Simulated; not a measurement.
# LaBPd2Ru2, PBE: a self-consistent calculation at fixed positions

Program: an electronic-structure code (development build), plane waves with its own PAW datasets. The cell is a known structure type with other elements put in, then strained and with its atoms displaced. It was generated, and needn't be a real material.

## Input

Lengths are in Å, energies in eV and positions fractional. Keys for the starting density, mixing and convergence are left out.

```yaml
crystal:
  lattice:
    - [4.139435, 0.105592, 0.006448]
    - [0.105592, 4.10736, 0.07172]
    - [0.00867, 0.096433, 5.440426]
  atoms:
    - { symbol: La, position: [0.991875, 0.994661, 0.512392] }
    - { symbol: B, position: [0.018231, 0.002003, 0.991369] }
    - { symbol: Pd, position: [0.519076, 0.502052, 0.253095] }
    - { symbol: Pd, position: [0.500368, 0.495082, 0.764296] }
    - { symbol: Ru, position: [0.004161, 0.504989, 0.980323] }
    - { symbol: Ru, position: [0.505174, 0.009295, 0.011] }
kpoints:
  mp_grid: { grid: [4, 5, 4], shift: [0.5, 0.0, 0.0] }
magnetization:
  spin_polarized: false
scf:
  occupations: { method: fermi_dirac }
  lower_state_search: "off"
hamiltonian:
  pseudopotentials: { kind: paw }
  xc: pbe
basis:
  ecutwfc: 420
```

## Result

- Free energy: -32108.0143 eV per cell, -5351.3357 eV per atom (its zero depends on the PAW datasets)
- Energy extrapolated to zero smearing: -32107.9245 eV per cell
- Valence electrons: 82
- k-points at the start of the run: 40
- Spin: not polarised

Electrons near each atom are the smooth valence density's integral over a sphere (radii in Å: La 1.40, B 1.15, Pd 1.40, Ru 1.40). The spheres may overlap, only waves up to 11 Å⁻¹ are summed, and the values aren't ionic charges.

| Atom | Electrons |
|---|---|
| La 1 | 8.27 |
| B 2 | 3.37 |
| Pd 3 | 17.72 |
| Pd 4 | 17.89 |
| Ru 5 | 15.78 |
| Ru 6 | 15.77 |

Long-wave Fourier components of the smooth valence density, as its integral over the cell times exp(-iG·r), in electrons:

| h k l | d, Å | Re | Im |
|---|---|---|---|
| 0 0 1 | 5.438 | 22.7 | 1.41 |
| 1 0 0 | 4.135 | -20.0 | 1.89 |
| 0 1 0 | 4.101 | -20.0 | -0.40 |
| 0 1 1 | 3.331 | -3.43 | -2.00 |
| 1 0 1 | 3.295 | -2.40 | 2.06 |
| 1 0 -1 | 3.289 | -5.41 | -2.84 |
| 0 1 -1 | 3.221 | -4.11 | 0.98 |
| 1 1 0 | 2.990 | 9.22 | 0.38 |
| 1 -1 0 | 2.840 | 8.71 | -1.93 |
| 0 0 2 | 2.719 | 0.22 | 2.90 |
| 1 1 1 | 2.650 | -19.9 | 0.77 |
| 1 1 -1 | 2.591 | -16.0 | 1.01 |
| 1 -1 -1 | 2.542 | -16.5 | -0.26 |
| 1 -1 1 | 2.494 | -17.6 | -0.58 |

This state isn't known to be the ground state.
